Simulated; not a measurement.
# Mn2N2, PBE +U: a self-consistent calculation at fixed positions

Program: an electronic-structure code (development build), plane waves with its own PAW datasets. The cell is a known structure type with other elements put in, at an estimated volume. It was generated, and needn't be a real material.

## Input

Lengths are in Å, energies in eV and positions fractional. Keys for the starting density, mixing and convergence are left out.

```yaml
crystal:
  lattice:
    - [4.15586492, 2.07793246, 2.07793246]
    - [2.07793246, 4.15586492, 2.07793246]
    - [2.07793246, 2.07793246, 4.15586492]
  atoms:
    - { symbol: Mn, position: [0.0, 0.0, 0.0], spin: 4.0 }
    - { symbol: Mn, position: [0.5, 0.5, 0.5], spin: 4.0 }
    - { symbol: "N", position: [0.25, 0.25, 0.25] }
    - { symbol: "N", position: [0.75, 0.75, 0.75] }
kpoints:
  mp_grid: { grid: [7, 7, 7], shift: [0.5, 0.5, 0.5] }
magnetization:
  spin_polarized: true
scf:
  occupations: { method: gaussian, width: 0.0776 }
hamiltonian:
  pseudopotentials: { kind: paw }
  xc: pbe
  hubbard:
    projectors: all-electron-ortho-atomic
    sites: [{ species: Mn, l: d, u_eff: 6.74 }]
basis:
  ecutwfc: 420
```

## Result

- Free energy: -8560.0818 eV per cell, -2140.0205 eV per atom (its zero depends on the PAW datasets)
- Energy extrapolated to zero smearing: -8560.0813 eV per cell
- Valence electrons: 40
- k-points at the start of the run: 44
- Spin: collinear
- Total spin moment of the cell: about 8.0 μB

Electrons near each atom are the smooth valence density's integral over a sphere (radii in Å: Mn 1.40, N 1.02). The spheres may overlap, only waves up to 11 Å⁻¹ are summed, and the values aren't ionic charges. The spin moments are the program's own, from other spheres that don't overlap.

| Atom | Electrons | Spin moment, μB |
|---|---|---|
| Mn 1 | 15.00 | 3.80 |
| Mn 2 | 15.00 | 3.80 |
| N 3 | 5.04 | -0.29 |
| N 4 | 5.04 | -0.29 |

Long-wave Fourier components of the smooth valence density, as its integral over the cell times exp(-iG·r), in electrons:

| h k l | d, Å | Re | Im |
|---|---|---|---|
| 0 1 1 | 2.399 | 12.2 | 0.00 |
| 1 0 1 | 2.399 | 12.2 | 0.00 |
| 1 1 0 | 2.399 | 12.2 | 0.00 |
| 2 2 2 | 2.399 | 12.2 | 0.00 |
| 1 1 2 | 2.078 | 20.1 | 0.00 |
| 1 2 1 | 2.078 | 20.1 | 0.00 |
| 2 1 1 | 2.078 | 20.1 | 0.00 |
| 0 1 -1 | 1.469 | 12.1 | 0.00 |
| 1 0 -1 | 1.469 | 12.1 | 0.00 |
| 1 -1 0 | 1.469 | 12.1 | 0.00 |
| 2 3 3 | 1.469 | 12.1 | 0.00 |
| 3 2 3 | 1.469 | 12.1 | 0.00 |
| 3 3 2 | 1.469 | 12.1 | 0.00 |
| 0 0 2 | 1.253 | 6.48 | 0.00 |

This state isn't known to be the ground state.
